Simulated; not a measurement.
# AmO2, PBE with spin-orbit coupling: a self-consistent calculation at fixed positions

Program: an electronic-structure code (development build), plane waves with its own PAW datasets. The cell is a known structure type with other elements put in, at an estimated volume. It was generated, and needn't be a real material.

## Input

Lengths are in Å, energies in eV and positions fractional. Keys for the starting density, mixing and convergence are left out.

```yaml
crystal:
  lattice:
    - [0.0, 2.722266, 2.722266]
    - [2.722266, 0.0, 2.722266]
    - [2.722266, 2.722266, 0.0]
  atoms:
    - { symbol: Am, position: [0.0, 0.0, 0.0], spin: 6, spin_axis: [0.64801, -0.40064, 0.64774] }
    - { symbol: O, position: [0.25, 0.25, 0.25] }
    - { symbol: O, position: [0.75, 0.75, 0.75] }
kpoints:
  mp_grid: { grid: [6, 6, 6], shift: [0.0, 0.0, 0.0] }
magnetization:
  noncollinear: true
  spin_orbit: true
scf:
  occupations: { method: fermi_dirac }
hamiltonian:
  pseudopotentials: { kind: paw_fr }
  xc: pbe
basis:
  ecutwfc: 420
```

## Result

- Free energy: -16858.7042 eV per cell, -5619.5681 eV per atom (its zero depends on the PAW datasets)
- Energy extrapolated to zero smearing: -16858.6537 eV per cell
- Valence electrons: 29
- k-points at the start of the run: 112
- Spin: spinor wavefunctions
- Total spin moment of the cell: about (2.7, -2.7, 2.7) μB

Electrons near each atom are the smooth valence density's integral over a sphere (radii in Å: Am 1.40, O 0.95). The spheres may overlap, only waves up to 11 Å⁻¹ are summed, and the values aren't ionic charges. The spin moments are the program's own, under a smooth weight round each atom that overlaps its neighbours', so an atom can show some of a neighbour's spin and they needn't add up to the total.

| Atom | Electrons | Spin moment (x, y, z), μB |
|---|---|---|
| Am 1 | 14.31 | 2.50, -2.49, 2.50 |
| O 2 | 5.68 | 0.04, -0.04, 0.04 |
| O 3 | 5.68 | 0.04, -0.04, 0.04 |

Long-wave Fourier components of the smooth valence density, as the integral over the cell of the density times exp(-iG·r), in electrons:

| h k l | d, Å | Re | Im |
|---|---|---|---|
| 0 0 1 | 3.143 | 8.99 | 0.00 |
| 0 1 0 | 3.143 | 8.98 | 0.00 |
| 1 0 0 | 3.143 | 8.99 | 0.00 |
| 1 1 1 | 3.143 | 8.99 | 0.00 |
| 0 1 1 | 2.722 | -0.87 | 0.00 |
| 1 0 1 | 2.722 | -0.87 | 0.00 |
| 1 1 0 | 2.722 | -0.87 | 0.00 |
| 0 1 -1 | 1.925 | 9.90 | 0.00 |
| 1 0 -1 | 1.925 | 9.91 | 0.00 |
| 1 1 2 | 1.925 | 9.91 | 0.00 |
| 1 2 1 | 1.925 | 9.90 | 0.00 |
| 1 -1 0 | 1.925 | 9.90 | 0.00 |
| 2 1 1 | 1.925 | 9.91 | 0.00 |
| 0 1 2 | 1.642 | 2.77 | 0.00 |

This state isn't known to be the ground state. An open f shell has many self-consistent states, and a run often ends in a higher one.
